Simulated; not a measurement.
# BaYMn2O5, a composed functional: a self-consistent calculation at fixed positions

Program: an electronic-structure code (development build), plane waves with its own PAW datasets. The cell is a known structure type with other elements put in, at an estimated volume. It was generated, and needn't be a real material.

## Input

Lengths are in Å, energies in eV and positions fractional. Keys for the starting density, mixing and convergence are left out.

```yaml
crystal:
  lattice:
    - [3.98568011, 0.0, 0.0]
    - [0.0, 3.98568011, 0.0]
    - [0.0, 0.0, 7.68249643]
  atoms:
    - { symbol: Ba, position: [0.0, 0.0, 0.0] }
    - { symbol: "Y", position: [0.0, 0.0, 0.5] }
    - { symbol: Mn, position: [0.5, 0.5, 0.2593] }
    - { symbol: Mn, position: [0.5, 0.5, 0.7407] }
    - { symbol: O, position: [0.5, 0.5, 0.0] }
    - { symbol: O, position: [0.0, 0.5, 0.3122] }
    - { symbol: O, position: [0.5, 0.0, 0.3122] }
    - { symbol: O, position: [0.0, 0.5, 0.6878] }
    - { symbol: O, position: [0.5, 0.0, 0.6878] }
kpoints:
  mp_grid: { grid: [5, 5, 3], shift: [0.0, 0.0, 0.0] }
magnetization:
  spin_polarized: false
scf:
  occupations: { method: gaussian, width: 0.0102 }
  lower_state_search: "off"
hamiltonian:
  pseudopotentials: { kind: paw }
  xc: { exchange: r2scan, correlation: pbesol }
basis:
  ecutwfc: 500
```

## Result

- Free energy: -20513.3591 eV per cell, -2279.2621 eV per atom (its zero depends on the PAW datasets)
- Energy extrapolated to zero smearing: -20513.3583 eV per cell
- Valence electrons: 81
- k-points at the start of the run: 12
- Spin: not polarised

Electrons near each atom are the smooth valence density's integral over a sphere (radii in Å: Ba 1.40, Y 1.40, Mn 1.40, O 0.95). The spheres may overlap, only waves up to 11 Å⁻¹ are summed, and the values aren't ionic charges.

| Atom | Electrons |
|---|---|
| Ba 1 | 7.35 |
| Y 2 | 8.74 |
| Mn 3 | 14.79 |
| Mn 4 | 14.79 |
| O 5 | 5.68 |
| O 6 | 5.71 |
| O 7 | 5.71 |
| O 8 | 5.71 |
| O 9 | 5.71 |

Long-wave Fourier components of the smooth valence density, as its integral over the cell times exp(-iG·r), in electrons:

| h k l | d, Å | Re | Im |
|---|---|---|---|
| 0 0 1 | 7.683 | -5.92 | 0.00 |
| 0 1 0 | 3.986 | -16.9 | 0.00 |
| 1 0 0 | 3.986 | -16.9 | 0.00 |
| 0 0 2 | 3.841 | -21.2 | 0.00 |
| 0 1 1 | 3.538 | -5.45 | 0.00 |
| 0 1 -1 | 3.538 | -5.45 | 0.00 |
| 1 0 1 | 3.538 | -5.45 | 0.00 |
| 1 0 -1 | 3.538 | -5.45 | 0.00 |
| 1 1 0 | 2.818 | 14.6 | 0.00 |
| 1 -1 0 | 2.818 | 14.6 | 0.00 |
| 0 1 2 | 2.766 | 22.9 | 0.00 |
| 0 1 -2 | 2.766 | 22.9 | 0.00 |
| 1 0 2 | 2.766 | 22.9 | 0.00 |
| 1 0 -2 | 2.766 | 22.9 | 0.00 |

This state isn't known to be the ground state.
